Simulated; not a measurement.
# NiEr, a composed functional: a self-consistent calculation at fixed positions

Program: an electronic-structure code (development build), plane waves with its own PAW datasets. The cell is a known structure type with other elements put in, then strained and with its atoms displaced. It was generated, and needn't be a real material.

## Input

Lengths are in Å, energies in eV and positions fractional. Keys for the starting density, mixing and convergence are left out.

```yaml
crystal:
  lattice:
    - [0.022746, 2.519465, 2.449307]
    - [2.420383, 0.035123, 2.43693]
    - [2.454799, 2.541503, 0.000707]
  atoms:
    - { symbol: Ni, position: [0.493902, 0.487317, 0.501402] }
    - { symbol: Er, position: [0.001501, 0.015539, 0.975455] }
kpoints:
  mp_grid: { grid: [6, 6, 6], shift: [0.5, 0.0, 0.0] }
magnetization:
  spin_polarized: false
scf:
  occupations: { method: fermi_dirac }
  lower_state_search: standard
hamiltonian:
  pseudopotentials: { kind: paw }
  xc: { exchange: r2scan, correlation: pbesol }
basis:
  ecutwfc: 500
```

## Result

- Free energy: -17956.5587 eV per cell, -8978.2794 eV per atom (its zero depends on the PAW datasets)
- Energy extrapolated to zero smearing: -17956.3994 eV per cell
- Valence electrons: 40
- k-points at the start of the run: 108
- Spin: not polarised

Electrons near each atom are the smooth valence density's integral over a sphere (radii in Å: Ni 1.38, Er 1.40). The spheres may overlap, only waves up to 11 Å⁻¹ are summed, and the values aren't ionic charges.

| Atom | Electrons |
|---|---|
| Ni 1 | 18.25 |
| Er 2 | 20.65 |

Long-wave Fourier components of the smooth valence density, as its integral over the cell times exp(-iG·r), in electrons:

| h k l | d, Å | Re | Im |
|---|---|---|---|
| 1 1 1 | 2.862 | 0.77 | -0.80 |
| 0 0 1 | 2.862 | 0.54 | 2.28 |
| 1 0 0 | 2.828 | 0.69 | -0.64 |
| 0 1 0 | 2.809 | 0.64 | -2.41 |
| 1 0 1 | 2.512 | 25.0 | 2.21 |
| 1 1 0 | 2.443 | 24.5 | 0.10 |
| 0 1 1 | 2.426 | 24.5 | 1.56 |
| 1 1 2 | 1.766 | 17.8 | 2.67 |
| 2 1 1 | 1.756 | 17.8 | 1.70 |
| 0 1 -1 | 1.747 | 17.5 | -1.30 |
| 1 0 -1 | 1.725 | 17.4 | -0.93 |
| 1 -1 0 | 1.725 | 17.5 | 0.36 |
| 1 2 1 | 1.717 | 17.2 | 1.29 |
| 2 1 2 | 1.518 | -1.22 | 0.19 |

This state isn't known to be the ground state.
